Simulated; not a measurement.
# Cd2O2Br2H2, PBE with spin-orbit coupling: a self-consistent calculation at fixed positions

Program: an electronic-structure code (development build), plane waves with its own PAW datasets. The cell is a known structure type with other elements put in, at an estimated volume. It was generated, and needn't be a real material.

## Input

Lengths are in Å, energies in eV and positions fractional. Keys for the starting density, mixing and convergence are left out.

```yaml
crystal:
  lattice:
    - [3.773969, 0.0, 0.0]
    - [-1.886984, 3.268353, 0.0]
    - [0.0, 0.0, 10.535251]
  atoms:
    - { symbol: Cd, position: [0.3333, 0.6667, 0.00791] }
    - { symbol: Cd, position: [0.6666, 0.3333, 0.50791] }
    - { symbol: O, position: [0.0, 0.0, 0.0892] }
    - { symbol: O, position: [0.0, 0.0, 0.5892] }
    - { symbol: Br, position: [0.3333, 0.6667, 0.3433] }
    - { symbol: Br, position: [0.6666, 0.3333, 0.8433] }
    - { symbol: H, position: [0.0, 0.0, 0.18] }
    - { symbol: H, position: [0.0, 0.0, 0.68] }
kpoints:
  mp_grid: { grid: [6, 6, 2], shift: [0.0, 0.0, 0.5] }
magnetization:
  noncollinear: true
  spin_orbit: true
scf:
  occupations: { method: gaussian, width: 0.0443 }
hamiltonian:
  pseudopotentials: { kind: paw_fr }
  xc: pbe
basis:
  ecutwfc: 420
```

## Result

- Free energy: -23250.7963 eV per cell, -2906.3495 eV per atom (its zero depends on the PAW datasets)
- Energy extrapolated to zero smearing: -23250.7963 eV per cell
- Valence electrons: 68
- k-points at the start of the run: 21
- Spin: spinor wavefunctions, with every site's spin moment under 0.01 μB

Electrons near each atom are the smooth valence density's integral over a sphere (radii in Å: Cd 1.40, O 0.95, Br 1.40, H 0.66). The spheres may overlap, only waves up to 11 Å⁻¹ are summed, and the values aren't ionic charges.

| Atom | Electrons |
|---|---|
| Cd 1 | 18.60 |
| Cd 2 | 18.60 |
| O 3 | 5.80 |
| O 4 | 5.80 |
| Br 5 | 6.13 |
| Br 6 | 6.13 |
| H 7 | 1.08 |
| H 8 | 1.08 |

Long-wave Fourier components of the smooth valence density, as the integral over the cell of the density times exp(-iG·r), in electrons:

| h k l | d, Å | Re | Im |
|---|---|---|---|
| 0 0 2 | 5.268 | 34.0 | -4.78 |
| 1 -1 0 | 3.268 | -6.91 | -0.01 |
| 1 0 0 | 3.268 | -6.91 | -0.01 |
| 0 1 0 | 3.268 | -6.90 | 0.00 |
| 1 0 1 | 3.122 | -5.59 | -20.9 |
| 1 0 -1 | 3.122 | 5.61 | -20.9 |
| 1 -1 1 | 3.122 | 5.59 | 20.9 |
| 1 -1 -1 | 3.122 | -5.61 | 20.9 |
| 0 1 1 | 3.122 | 5.60 | 20.9 |
| 0 1 -1 | 3.122 | -5.60 | 20.9 |
| 1 -1 2 | 2.777 | -8.61 | -9.49 |
| 1 -1 -2 | 2.777 | -8.61 | 9.48 |
| 1 0 2 | 2.777 | -8.61 | -9.49 |
| 1 0 -2 | 2.777 | -8.61 | 9.48 |

This state isn't known to be the ground state.
